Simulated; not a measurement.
# KZn4P3, r2SCAN: a self-consistent calculation at fixed positions

Program: an electronic-structure code (development build), plane waves with its own PAW datasets. The cell is strained, with displaced atoms. It was generated, and needn't be a real material.

## Input

Lengths are in Å, energies in eV and positions fractional. Keys for the starting density, mixing and convergence are left out.

```yaml
crystal:
  lattice:
    - [4.096432, -0.013307, -0.03088]
    - [-2.05974, 3.626303, 0.124723]
    - [-0.079297, -2.057659, 11.606118]
  atoms:
    - { symbol: K, position: [0.480482, 0.975611, 0.493955] }
    - { symbol: Zn, position: [0.318711, 0.621105, 0.908447] }
    - { symbol: Zn, position: [0.677215, 0.383263, 0.093423] }
    - { symbol: Zn, position: [0.094823, 0.155167, 0.249972] }
    - { symbol: Zn, position: [0.908743, 0.809269, 0.740883] }
    - { symbol: P, position: [0.246752, 0.479621, 0.708161] }
    - { symbol: P, position: [0.771185, 0.543408, 0.295769] }
    - { symbol: P, position: [0.982421, 0.972811, 0.997083] }
kpoints:
  mp_grid: { grid: [5, 5, 2], shift: [0.5, 0.0, 0.5] }
magnetization:
  spin_polarized: false
scf:
  occupations: { method: fermi_dirac }
  lower_state_search: "off"
hamiltonian:
  pseudopotentials: { kind: paw }
  xc: r2scan
basis:
  ecutwfc: 500
```

## Result

- Free energy: -17125.5849 eV per cell, -2140.6981 eV per atom (its zero depends on the PAW datasets)
- Energy extrapolated to zero smearing: -17125.5843 eV per cell
- Valence electrons: 72
- k-points at the start of the run: 25
- Spin: not polarised

Electrons near each atom are the smooth valence density's integral over a sphere (radii in Å: K 1.40, Zn 1.40, P 1.39). The spheres may overlap, only waves up to 11 Å⁻¹ are summed, and the values aren't ionic charges.

| Atom | Electrons |
|---|---|
| K 1 | 7.85 |
| Zn 2 | 11.21 |
| Zn 3 | 11.17 |
| Zn 4 | 11.25 |
| Zn 5 | 11.28 |
| P 6 | 4.60 |
| P 7 | 4.58 |
| P 8 | 4.50 |

Long-wave Fourier components of the smooth valence density, as the integral over the cell of the density times exp(-iG·r), in electrons:

| h k l | d, Å | Re | Im |
|---|---|---|---|
| 0 0 1 | 11.662 | 12.4 | -0.34 |
| 0 0 2 | 5.831 | -8.42 | -0.45 |
| 0 0 3 | 3.887 | -0.64 | -0.50 |
| 0 1 0 | 3.583 | -1.73 | 2.83 |
| 0 1 -1 | 3.573 | 8.62 | 1.05 |
| 1 -1 0 | 3.570 | 7.76 | -2.07 |
| 1 0 0 | 3.543 | 4.45 | -0.72 |
| 1 0 -1 | 3.472 | -2.59 | 0.25 |
| 1 -1 1 | 3.471 | -2.45 | -1.16 |
| 1 -1 -1 | 3.358 | 7.99 | 1.09 |
| 1 0 1 | 3.313 | 4.01 | 0.70 |
| 0 1 1 | 3.294 | -34.3 | -2.64 |
| 0 1 -2 | 3.271 | 8.37 | 0.03 |
| 1 0 -2 | 3.148 | -33.5 | 0.47 |

This state isn't known to be the ground state.
